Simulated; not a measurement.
# Tl2HgSnSb4, PBE: a self-consistent calculation at fixed positions

Program: an electronic-structure code (development build), plane waves with its own PAW datasets. The cell is a known structure type with other elements put in, then strained and with its atoms displaced. It was generated, and needn't be a real material.

## Input

Lengths are in Å, energies in eV and positions fractional. Keys for the starting density, mixing and convergence are left out.

```yaml
crystal:
  lattice:
    - [-3.917811, 3.853439, 3.323129]
    - [4.168662, -3.897798, 3.669487]
    - [4.192257, 4.172244, -3.375174]
  atoms:
    - { symbol: Tl, position: [0.485681, 0.996302, 0.508526] }
    - { symbol: Tl, position: [0.985809, 0.482804, 0.518857] }
    - { symbol: Hg, position: [0.503866, 0.49092, 0.01376] }
    - { symbol: Sn, position: [0.014043, 0.01296, 0.009575] }
    - { symbol: Sb, position: [0.421835, 0.40308, 0.373961] }
    - { symbol: Sb, position: [0.562801, 0.947473, 0.035739] }
    - { symbol: Sb, position: [0.059863, 0.092588, 0.65511] }
    - { symbol: Sb, position: [0.934921, 0.581685, 0.994806] }
kpoints:
  mp_grid: { grid: [4, 3, 3], shift: [0.5, 0.0, 0.5] }
magnetization:
  spin_polarized: false
scf:
  occupations: { method: fermi_dirac, width: 0.0147 }
  lower_state_search: "off"
hamiltonian:
  pseudopotentials: { kind: paw }
  xc: pbe
basis:
  ecutwfc: 420
```

## Result

- Free energy: -68661.4605 eV per cell, -8582.6826 eV per atom (its zero depends on the PAW datasets)
- Energy extrapolated to zero smearing: -68661.4579 eV per cell
- Valence electrons: 120
- k-points at the start of the run: 18
- Spin: not polarised

Electrons near each atom are the smooth valence density's integral over a sphere (radii in Å: Tl 1.40, Hg 1.40, Sn 1.40, Sb 1.40). The spheres may overlap, only waves up to 11 Å⁻¹ are summed, and the values aren't ionic charges.

| Atom | Electrons |
|---|---|
| Tl 1 | 11.21 |
| Tl 2 | 11.22 |
| Hg 3 | 18.73 |
| Sn 4 | 12.44 |
| Sb 5 | 13.07 |
| Sb 6 | 13.00 |
| Sb 7 | 13.10 |
| Sb 8 | 13.10 |

Long-wave Fourier components of the smooth valence density, as its integral over the cell times exp(-iG·r), in electrons:

| h k l | d, Å | Re | Im |
|---|---|---|---|
| 0 0 1 | 5.980 | 16.8 | -1.32 |
| 1 -1 0 | 5.589 | 15.5 | -2.58 |
| 0 1 0 | 5.549 | -4.42 | -6.63 |
| 0 1 -1 | 5.306 | -4.94 | 4.78 |
| 1 0 0 | 5.220 | -5.03 | -1.31 |
| 1 0 -1 | 5.170 | -4.49 | -5.94 |
| 1 -1 -1 | 4.165 | 16.0 | -2.16 |
| 1 -1 1 | 4.006 | 13.7 | -3.54 |
| 1 1 -1 | 3.489 | -0.65 | 1.04 |
| 0 1 1 | 3.423 | -2.26 | 24.3 |
| 1 0 1 | 3.299 | -3.16 | 28.7 |
| 1 -2 0 | 3.292 | -8.38 | 32.0 |
| 1 0 -2 | 3.261 | -9.58 | 19.8 |
| 0 1 -2 | 3.253 | -8.44 | 24.6 |

This state isn't known to be the ground state.
